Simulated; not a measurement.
# Mn4P4, a composed functional: a self-consistent calculation at fixed positions

Program: an electronic-structure code (development build), plane waves with its own PAW datasets. The cell is strained, with displaced atoms. It was generated, and needn't be a real material.

## Input

Lengths are in Å, energies in eV and positions fractional. Keys for the starting density, mixing and convergence are left out.

```yaml
crystal:
  lattice:
    - [6.08085, -0.011181, 0.000244]
    - [-0.009942, 5.254039, -0.013867]
    - [0.000131, -0.008365, 3.171005]
  atoms:
    - { symbol: Mn, position: [0.194227, 0.986501, 0.304901] }
    - { symbol: Mn, position: [0.783635, 0.935543, 0.725528] }
    - { symbol: Mn, position: [0.669593, 0.499133, 0.773861] }
    - { symbol: Mn, position: [0.297473, 0.521249, 0.242382] }
    - { symbol: P, position: [0.572941, 0.201587, 0.251011] }
    - { symbol: P, position: [0.418605, 0.774067, 0.77726] }
    - { symbol: P, position: [0.070914, 0.300614, 0.731317] }
    - { symbol: P, position: [0.927533, 0.699775, 0.240876] }
kpoints:
  mp_grid: { grid: [3, 4, 6], shift: [0.5, 0.5, 0.0] }
magnetization:
  spin_polarized: false
scf:
  occupations: { method: fermi_dirac }
  lower_state_search: "off"
hamiltonian:
  pseudopotentials: { kind: paw }
  xc: { exchange: slater, correlation: lda }
basis:
  ecutwfc: 420
```

## Result

- Free energy: -18272.5463 eV per cell, -2284.0683 eV per atom (its zero depends on the PAW datasets)
- Energy extrapolated to zero smearing: -18272.3575 eV per cell
- Valence electrons: 80
- k-points at the start of the run: 36
- Spin: not polarised

Electrons near each atom are the smooth valence density's integral over a sphere (radii in Å: Mn 1.40, P 1.39). The spheres may overlap, only waves up to 11 Å⁻¹ are summed, and the values aren't ionic charges.

| Atom | Electrons |
|---|---|
| Mn 1 | 15.11 |
| Mn 2 | 15.20 |
| Mn 3 | 15.30 |
| Mn 4 | 15.35 |
| P 5 | 4.82 |
| P 6 | 5.41 |
| P 7 | 4.72 |
| P 8 | 5.18 |

Long-wave Fourier components of the smooth valence density, as the integral over the cell of the density times exp(-iG·r), in electrons:

| h k l | d, Å | Re | Im |
|---|---|---|---|
| 1 0 0 | 6.081 | -2.96 | -0.74 |
| 0 1 0 | 5.254 | -1.62 | 8.16 |
| 1 -1 0 | 3.983 | 15.1 | -0.30 |
| 1 1 0 | 3.968 | 11.3 | 1.47 |
| 0 0 1 | 3.171 | -2.99 | 0.37 |
| 2 0 0 | 3.040 | -27.7 | -5.32 |
| 1 0 1 | 2.812 | -36.7 | -0.49 |
| 1 0 -1 | 2.812 | 31.4 | 5.56 |
| 0 1 -1 | 2.721 | -4.87 | 0.15 |
| 0 1 1 | 2.708 | -8.36 | -0.83 |
| 2 -1 0 | 2.636 | 3.13 | 5.30 |
| 2 1 0 | 2.627 | -8.14 | -5.05 |
| 0 2 0 | 2.627 | 30.3 | 5.79 |
| 1 -1 1 | 2.486 | -3.38 | 6.98 |

This state isn't known to be the ground state. Spin polarisation was switched off, and a magnetic state may lie much lower.
